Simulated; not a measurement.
# K2Hg7P6, PBE: a self-consistent calculation at fixed positions

Program: an electronic-structure code (development build), plane waves with its own PAW datasets. The cell is a crystal's, with a point defect. It was generated, and needn't be a real material.

## Input

Lengths are in Å, energies in eV and positions fractional. Keys for the starting density, mixing and convergence are left out.

```yaml
crystal:
  lattice:
    - [6.539115, 3.704431, -0.006119]
    - [-2.202653, 3.744178, -0.012454]
    - [2.188286, 1.200806, 11.862037]
  atoms:
    - { symbol: K, position: [0.994525, 0.458017, 0.499363] }
    - { symbol: K, position: [0.500471, 0.959202, 0.471953] }
    - { symbol: Hg, position: [0.397911, 0.507549, 0.286365] }
    - { symbol: Hg, position: [0.929665, 0.976876, 0.299655] }
    - { symbol: Hg, position: [0.053825, 0.035211, 0.725109] }
    - { symbol: Hg, position: [0.617999, 0.502144, 0.716597] }
    - { symbol: Hg, position: [0.767735, 0.972529, 0.893998] }
    - { symbol: Hg, position: [0.305282, 0.112006, 0.097809] }
    - { symbol: Hg, position: [0.742835, 0.545328, 0.096779] }
    - { symbol: P, position: [0.300734, 0.509623, 0.675023] }
    - { symbol: P, position: [0.777763, 0.028915, 0.688141] }
    - { symbol: P, position: [0.200956, 0.043878, 0.321064] }
    - { symbol: P, position: [0.704567, 0.434769, 0.295303] }
    - { symbol: P, position: [0.048367, 0.961613, 0.011532] }
    - { symbol: P, position: [0.444786, 0.536544, 0.999985] }
kpoints:
  mp_grid: { grid: [3, 4, 2], shift: [0.5, 0.5, 0.0] }
magnetization:
  spin_polarized: true
scf:
  occupations: { method: fermi_dirac }
hamiltonian:
  pseudopotentials: { kind: paw }
  xc: pbe
total_charge: 1
basis:
  ecutwfc: 420
```

## Result

- Free energy: -104306.7302 eV per cell, -6953.7820 eV per atom (its zero depends on the PAW datasets)
- Energy extrapolated to zero smearing: -104306.6075 eV per cell
- Valence electrons: 187
- k-points at the start of the run: 12
- Spin: collinear
- Total spin moment of the cell: about 1.0 μB

Electrons near each atom are the smooth valence density's integral over a sphere (radii in Å: K 1.40, Hg 1.40, P 1.39). The spheres may overlap, only waves up to 11 Å⁻¹ are summed, and the values aren't ionic charges. The spin moments are the program's own, from other spheres that don't overlap.

| Atom | Electrons | Spin moment, μB |
|---|---|---|
| K 1 | 7.87 | 0.00 |
| K 2 | 7.86 | 0.01 |
| Hg 3 | 18.73 | 0.00 |
| Hg 4 | 18.81 | 0.01 |
| Hg 5 | 18.74 | 0.01 |
| Hg 6 | 18.68 | 0.01 |
| Hg 7 | 18.57 | 0.01 |
| Hg 8 | 18.73 | 0.01 |
| Hg 9 | 18.57 | 0.01 |
| P 10 | 4.15 | 0.16 |
| P 11 | 4.91 | 0.00 |
| P 12 | 4.94 | 0.02 |
| P 13 | 4.58 | 0.03 |
| P 14 | 4.07 | 0.29 |
| P 15 | 4.26 | 0.02 |

Long-wave Fourier components of the smooth valence density, as its integral over the cell times exp(-iG·r), in electrons:

| h k l | d, Å | Re | Im |
|---|---|---|---|
| 0 0 1 | 11.864 | 14.7 | -11.5 |
| 1 0 0 | 7.355 | 0.14 | 20.0 |
| 1 0 1 | 6.918 | -25.4 | 19.6 |
| 0 0 2 | 5.932 | -35.1 | -9.05 |
| 1 0 -1 | 5.746 | 13.5 | 3.26 |
| 1 0 2 | 5.163 | -16.7 | 8.23 |
| 0 1 0 | 4.343 | 11.8 | -4.32 |
| 1 0 -2 | 4.214 | 6.27 | -8.51 |
| 0 1 -1 | 4.086 | 8.83 | -10.7 |
| 0 1 1 | 4.071 | 8.62 | 9.35 |
| 0 0 3 | 3.955 | 27.3 | -23.1 |
| 1 0 3 | 3.825 | -3.20 | -1.06 |
| 1 -1 0 | 3.764 | 58.9 | -7.95 |
| 2 0 1 | 3.736 | 2.61 | 11.0 |

This state isn't known to be the ground state.
